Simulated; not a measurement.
# O12Nd2Nb2Ba4, a composed functional: a self-consistent calculation at fixed positions

Program: an electronic-structure code (development build), plane waves with its own PAW datasets. The cell is disordered. It was generated, and needn't be a real material.

## Input

Lengths are in Å, energies in eV and positions fractional. Keys for the starting density, mixing and convergence are left out.

```yaml
crystal:
  lattice:
    - [7.596808, 1.168153, 1.265577]
    - [0.6735, 7.330125, -0.478277]
    - [-0.165115, 0.840049, 5.950542]
  atoms:
    - { symbol: O, position: [0.670578, 0.384554, 0.293172], spin: 0.0 }
    - { symbol: O, position: [0.706791, 0.60295, 0.268469], spin: 0.0 }
    - { symbol: O, position: [0.954063, 0.704437, 0.150212], spin: 0.0 }
    - { symbol: O, position: [0.953996, 0.475334, 0.980695], spin: 0.0 }
    - { symbol: O, position: [0.504401, 0.542074, 0.43181], spin: 0.0 }
    - { symbol: O, position: [0.086757, 0.259897, 0.967633], spin: 0.0 }
    - { symbol: O, position: [0.699324, 0.422631, 0.010601], spin: 0.0 }
    - { symbol: O, position: [0.339418, 0.197018, 0.817208], spin: 0.0 }
    - { symbol: Nd, position: [0.215303, 0.551919, 0.682206], spin: 3.0 }
    - { symbol: Nd, position: [0.068621, 0.188741, 0.571876], spin: 3.0 }
    - { symbol: O, position: [0.032052, 0.732408, 0.391527], spin: 0.0 }
    - { symbol: O, position: [0.374358, 0.794802, 0.36202], spin: 0.0 }
    - { symbol: O, position: [0.016411, 0.417121, 0.237592], spin: 0.0 }
    - { symbol: O, position: [0.400012, 0.103172, 0.552704], spin: 0.0 }
    - { symbol: Nb, position: [0.587654, 0.310033, 0.691041], spin: 1.0 }
    - { symbol: Nb, position: [0.565569, 0.980609, 0.946694], spin: 1.0 }
    - { symbol: Ba, position: [0.187624, 0.902523, 0.016447], spin: 0.0 }
    - { symbol: Ba, position: [0.360039, 0.365354, 0.172358], spin: 0.0 }
    - { symbol: Ba, position: [0.776834, 0.028101, 0.324307], spin: 0.0 }
    - { symbol: Ba, position: [0.775678, 0.638062, 0.668429], spin: 0.0 }
kpoints:
  mp_grid: { grid: [3, 3, 3], shift: [0.5, 0.5, 0.5] }
magnetization:
  spin_polarized: true
scf:
  occupations: { method: fermi_dirac, width: 0.0165 }
hamiltonian:
  pseudopotentials: { kind: paw }
  xc: { exchange: rpbe, correlation: vwn5 }
basis:
  ecutwfc: 420
```

## Result

- Free energy: -55021.3448 eV per cell, -2751.0672 eV per atom (its zero depends on the PAW datasets)
- Energy extrapolated to zero smearing: -55021.3383 eV per cell
- Valence electrons: 166
- k-points at the start of the run: 14
- Spin: collinear
- Total spin moment of the cell: about 10.3 μB

Electrons near each atom are the smooth valence density's integral over a sphere (radii in Å: O 0.95, Nd 1.40, Nb 1.40, Ba 1.40). The spheres may overlap, only waves up to 11 Å⁻¹ are summed, and the values aren't ionic charges. The spin moments are the program's own, from other spheres that don't overlap.

| Atom | Electrons | Spin moment, μB |
|---|---|---|
| O 1 | 5.58 | 0.09 |
| O 2 | 5.41 | 0.62 |
| O 3 | 5.48 | 0.01 |
| O 4 | 5.49 | 0.04 |
| O 5 | 5.57 | 0.11 |
| O 6 | 5.58 | -0.11 |
| O 7 | 5.53 | 0.03 |
| O 8 | 5.64 | -0.17 |
| Nd 9 | 11.72 | 3.36 |
| Nd 10 | 11.68 | 3.42 |
| O 11 | 5.59 | -0.04 |
| O 12 | 5.44 | -0.01 |
| O 13 | 5.53 | -0.02 |
| O 14 | 5.53 | -0.27 |
| Nb 15 | 11.37 | -0.43 |
| Nb 16 | 11.36 | 1.32 |
| Ba 17 | 7.53 | 0.04 |
| Ba 18 | 7.57 | 0.02 |
| Ba 19 | 7.55 | 0.05 |
| Ba 20 | 7.55 | 0.03 |

Long-wave Fourier components of the smooth valence density, as its integral over the cell times exp(-iG·r), in electrons:

| h k l | d, Å | Re | Im |
|---|---|---|---|
| 1 0 0 | 7.508 | -2.61 | -1.49 |
| 0 1 0 | 7.178 | -20.3 | -16.2 |
| 0 0 1 | 5.935 | -2.54 | -1.66 |
| 1 1 0 | 5.872 | -11.4 | 0.78 |
| 1 0 1 | 5.017 | 15.4 | -4.85 |
| 1 -1 0 | 4.698 | -3.84 | -16.0 |
| 0 1 1 | 4.662 | 20.5 | 2.68 |
| 1 1 1 | 4.509 | -20.4 | -11.1 |
| 0 1 -1 | 4.490 | -12.6 | -7.70 |
| 1 0 -1 | 4.363 | -8.34 | 11.4 |
| 1 1 -1 | 3.904 | -10.1 | 5.96 |
| 1 -1 1 | 3.804 | -12.7 | -5.18 |
| 2 0 0 | 3.754 | 7.27 | -16.5 |
| 2 1 0 | 3.674 | -7.66 | -2.46 |

This state isn't known to be the ground state. An open f shell has many self-consistent states, and a run often ends in a higher one.
